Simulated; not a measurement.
# HHg, revPBE: a self-consistent calculation at fixed positions

Program: an electronic-structure code (development build), plane waves with its own PAW datasets. The cell is a known structure type with other elements put in, then strained and with its atoms displaced. It was generated, and needn't be a real material.

## Input

Lengths are in Å, energies in eV and positions fractional. Keys for the starting density, mixing and convergence are left out.

```yaml
crystal:
  lattice:
    - [2.885523, -0.005292, -0.130076]
    - [-0.005292, 3.078699, -0.008165]
    - [-0.130076, -0.008165, 3.124612]
  atoms:
    - { symbol: H, position: [0.495832, 0.506851, 0.496515] }
    - { symbol: Hg, position: [0.986659, 0.008323, 0.978476] }
kpoints:
  mp_grid: { grid: [6, 6, 6], shift: [0.5, 0.5, 0.0] }
magnetization:
  spin_polarized: false
scf:
  occupations: { method: fermi_dirac, width: 0.0274 }
  lower_state_search: "off"
hamiltonian:
  pseudopotentials: { kind: paw }
  xc: revpbe
basis:
  ecutwfc: 420
```

## Result

- Free energy: -13838.0151 eV per cell, -6919.0076 eV per atom (its zero depends on the PAW datasets)
- Energy extrapolated to zero smearing: -13838.0139 eV per cell
- Valence electrons: 21
- k-points at the start of the run: 108
- Spin: not polarised

Electrons near each atom are the smooth valence density's integral over a sphere (radii in Å: H 0.66, Hg 1.40). The spheres may overlap, only waves up to 11 Å⁻¹ are summed, and the values aren't ionic charges.

| Atom | Electrons |
|---|---|
| H 1 | 0.51 |
| Hg 2 | 18.53 |

Long-wave Fourier components of the smooth valence density, as its integral over the cell times exp(-iG·r), in electrons:

| h k l | d, Å | Re | Im |
|---|---|---|---|
| 0 0 1 | 3.115 | 12.1 | 1.72 |
| 0 1 0 | 3.079 | 12.1 | -0.64 |
| 1 0 0 | 2.878 | 11.4 | 0.99 |
| 1 0 -1 | 2.212 | 9.46 | -0.46 |
| 0 1 -1 | 2.196 | 9.22 | -1.69 |
| 0 1 1 | 2.184 | 9.28 | 0.72 |
| 1 -1 0 | 2.106 | 8.76 | 1.17 |
| 1 1 0 | 2.098 | 8.78 | 0.26 |
| 1 0 1 | 2.028 | 8.15 | 1.74 |
| 1 1 -1 | 1.797 | 6.13 | -0.66 |
| 1 -1 -1 | 1.795 | 6.16 | -0.01 |
| 1 -1 1 | 1.699 | 5.33 | 1.53 |
| 1 1 1 | 1.689 | 5.40 | 0.95 |
| 0 0 2 | 1.558 | 4.79 | 1.28 |

This state isn't known to be the ground state.
